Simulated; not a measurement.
# Tl2Sb2Ba2, r2SCAN: a self-consistent calculation at fixed positions

Program: an electronic-structure code (development build), plane waves with its own PAW datasets. The cell is a known structure type with other elements put in, at an estimated volume. It was generated, and needn't be a real material.

## Input

Lengths are in Å, energies in eV and positions fractional. Keys for the starting density, mixing and convergence are left out.

```yaml
crystal:
  lattice:
    - [2.477157, 4.290557, 0.0]
    - [-2.477157, 4.290557, 0.0]
    - [0.0, 0.0, 9.399574]
  atoms:
    - { symbol: Tl, position: [0.0, 0.0, 0.0] }
    - { symbol: Tl, position: [0.0, 0.0, 0.5] }
    - { symbol: Sb, position: [0.3333, 0.3334, 0.75] }
    - { symbol: Sb, position: [0.6666, 0.6667, 0.25] }
    - { symbol: Ba, position: [0.3333, 0.3334, 0.25] }
    - { symbol: Ba, position: [0.6666, 0.6667, 0.75] }
kpoints:
  mp_grid: { grid: [4, 4, 2], shift: [0.0, 0.0, 0.5] }
magnetization:
  spin_polarized: false
scf:
  occupations: { method: methfessel_paxton, width: 0.0453 }
  lower_state_search: "off"
hamiltonian:
  pseudopotentials: { kind: paw }
  xc: r2scan
basis:
  ecutwfc: 500
```

## Result

- Free energy: -47843.8339 eV per cell, -7973.9723 eV per atom (its zero depends on the PAW datasets)
- Energy extrapolated to zero smearing: -47843.8339 eV per cell
- Valence electrons: 76
- k-points at the start of the run: 7
- Spin: not polarised

Electrons near each atom are the smooth valence density's integral over a sphere (radii in Å: Tl 1.40, Sb 1.40, Ba 1.40). The spheres may overlap, only waves up to 11 Å⁻¹ are summed, and the values aren't ionic charges.

| Atom | Electrons |
|---|---|
| Tl 1 | 11.22 |
| Tl 2 | 11.22 |
| Sb 3 | 13.36 |
| Sb 4 | 13.36 |
| Ba 5 | 7.58 |
| Ba 6 | 7.58 |

Long-wave Fourier components of the smooth valence density, as its integral over the cell times exp(-iG·r), in electrons:

| h k l | d, Å | Re | Im |
|---|---|---|---|
| 0 0 2 | 4.700 | -16.8 | 0.00 |
| 0 1 0 | 4.291 | 1.64 | 0.01 |
| 1 0 0 | 4.291 | 1.64 | -0.01 |
| 1 1 0 | 4.291 | 1.65 | 0.00 |
| 0 1 1 | 3.903 | 10.1 | 0.00 |
| 0 1 -1 | 3.903 | -10.1 | 0.00 |
| 1 0 1 | 3.903 | 10.1 | 0.00 |
| 1 0 -1 | 3.903 | -10.1 | 0.00 |
| 1 1 1 | 3.903 | -10.1 | 0.00 |
| 1 1 -1 | 3.903 | 10.1 | 0.00 |
| 0 1 2 | 3.169 | 27.7 | 0.00 |
| 0 1 -2 | 3.169 | 27.7 | 0.00 |
| 1 0 2 | 3.169 | 27.7 | 0.00 |
| 1 0 -2 | 3.169 | 27.7 | 0.00 |

This state isn't known to be the ground state.
